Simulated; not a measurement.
# Ru4As4, r2SCAN: a self-consistent calculation at fixed positions

Program: an electronic-structure code (development build), plane waves with its own PAW datasets. The cell is a known structure type with other elements put in, then strained and with its atoms displaced. It was generated, and needn't be a real material.

## Input

Lengths are in Å, energies in eV and positions fractional. Keys for the starting density, mixing and convergence are left out.

```yaml
crystal:
  lattice:
    - [5.375027, 0.023397, -0.05091]
    - [0.025972, 6.01026, 0.076822]
    - [-0.033598, 0.045672, 3.515218]
  atoms:
    - { symbol: Ru, position: [0.990637, 0.216472, 0.215537] }
    - { symbol: Ru, position: [0.000588, 0.817107, 0.741369] }
    - { symbol: Ru, position: [0.515471, 0.275087, 0.21278] }
    - { symbol: Ru, position: [0.491703, 0.724538, 0.740354] }
    - { symbol: As, position: [0.2281, 0.540569, 0.21911] }
    - { symbol: As, position: [0.799798, 0.42655, 0.738279] }
    - { symbol: As, position: [0.677607, 0.911296, 0.304929] }
    - { symbol: As, position: [0.308528, 0.105135, 0.769957] }
kpoints:
  mp_grid: { grid: [4, 3, 5], shift: [0.0, 0.0, 0.0] }
magnetization:
  spin_polarized: false
scf:
  occupations: { method: fermi_dirac, width: 0.0195 }
  lower_state_search: "off"
hamiltonian:
  pseudopotentials: { kind: paw }
  xc: r2scan
basis:
  ecutwfc: 500
```

## Result

- Free energy: -43020.4351 eV per cell, -5377.5544 eV per atom (its zero depends on the PAW datasets)
- Energy extrapolated to zero smearing: -43020.4310 eV per cell
- Valence electrons: 124
- k-points at the start of the run: 31
- Spin: not polarised

Electrons near each atom are the smooth valence density's integral over a sphere (radii in Å: Ru 1.40, As 1.40). The spheres may overlap, only waves up to 11 Å⁻¹ are summed, and the values aren't ionic charges.

| Atom | Electrons |
|---|---|
| Ru 1 | 15.78 |
| Ru 2 | 15.43 |
| Ru 3 | 16.10 |
| Ru 4 | 15.85 |
| As 5 | 14.75 |
| As 6 | 14.71 |
| As 7 | 15.03 |
| As 8 | 14.93 |

Long-wave Fourier components of the smooth valence density, as its integral over the cell times exp(-iG·r), in electrons:

| h k l | d, Å | Re | Im |
|---|---|---|---|
| 0 1 0 | 6.009 | 1.25 | -4.61 |
| 1 0 0 | 5.374 | -4.54 | 0.41 |
| 1 1 0 | 4.024 | -3.29 | -0.57 |
| 1 -1 0 | 3.988 | 0.52 | 3.74 |
| 0 0 1 | 3.514 | 2.65 | 1.24 |
| 0 1 1 | 3.068 | -22.7 | -4.88 |
| 0 2 0 | 3.004 | -12.1 | 5.69 |
| 0 1 -1 | 3.000 | 15.8 | -9.54 |
| 1 0 -1 | 2.967 | 0.52 | -8.67 |
| 1 0 1 | 2.916 | 1.42 | -4.14 |
| 2 0 0 | 2.687 | 5.55 | 2.06 |
| 1 -1 -1 | 2.679 | -31.8 | -3.84 |
| 1 1 1 | 2.651 | 30.4 | 1.29 |
| 1 1 -1 | 2.643 | -25.4 | -0.43 |

This state isn't known to be the ground state.
